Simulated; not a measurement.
# TeOBi, PBE: a self-consistent calculation at fixed positions

Program: an electronic-structure code (development build), plane waves with its own PAW datasets. The cell is a known structure type with other elements put in, then strained and with its atoms displaced. It was generated, and needn't be a real material.

## Input

Lengths are in Å, energies in eV and positions fractional. Keys for the starting density, mixing and convergence are left out.

```yaml
crystal:
  lattice:
    - [3.696811, -0.067795, 0.046687]
    - [-1.907118, 3.268177, -0.126495]
    - [0.073426, -0.187324, 5.821466]
  atoms:
    - { symbol: Te, position: [0.665316, 0.345927, 0.424342] }
    - { symbol: O, position: [0.29692, 0.697953, 0.710656] }
    - { symbol: Bi, position: [0.007921, 0.007788, 0.979984] }
kpoints:
  mp_grid: { grid: [6, 6, 3], shift: [0.5, 0.0, 0.5] }
magnetization:
  spin_polarized: false
scf:
  occupations: { method: gaussian, width: 0.1497 }
  lower_state_search: "off"
hamiltonian:
  pseudopotentials: { kind: paw }
  xc: pbe
basis:
  ecutwfc: 420
```

## Result

- Free energy: -19941.6348 eV per cell, -6647.2116 eV per atom (its zero depends on the PAW datasets)
- Energy extrapolated to zero smearing: -19941.6241 eV per cell
- Valence electrons: 37
- k-points at the start of the run: 54
- Spin: not polarised

Electrons near each atom are the smooth valence density's integral over a sphere (radii in Å: Te 1.40, O 0.95, Bi 1.40). The spheres may overlap, only waves up to 11 Å⁻¹ are summed, and the values aren't ionic charges.

| Atom | Electrons |
|---|---|
| Te 1 | 13.83 |
| O 2 | 5.43 |
| Bi 3 | 12.59 |

Long-wave Fourier components of the smooth valence density, as its integral over the cell times exp(-iG·r), in electrons:

| h k l | d, Å | Re | Im |
|---|---|---|---|
| 0 0 1 | 5.811 | -1.27 | 0.71 |
| 1 -1 0 | 3.256 | 0.51 | -6.27 |
| 0 1 0 | 3.228 | 1.31 | -4.16 |
| 1 0 0 | 3.159 | 1.95 | 3.59 |
| 1 -1 1 | 2.907 | 5.51 | 5.93 |
| 0 0 2 | 2.906 | 8.69 | 7.19 |
| 0 1 -1 | 2.901 | 19.7 | 3.31 |
| 1 0 -1 | 2.788 | 3.96 | -7.75 |
| 1 -1 -1 | 2.779 | 17.2 | 7.13 |
| 1 0 1 | 2.763 | 18.7 | -4.29 |
| 0 1 1 | 2.749 | 4.62 | 6.78 |
| 0 1 -2 | 2.231 | -2.30 | -5.09 |
| 1 -1 2 | 2.227 | 11.9 | -5.09 |
| 1 0 -2 | 2.150 | 9.74 | 6.78 |

This state isn't known to be the ground state.
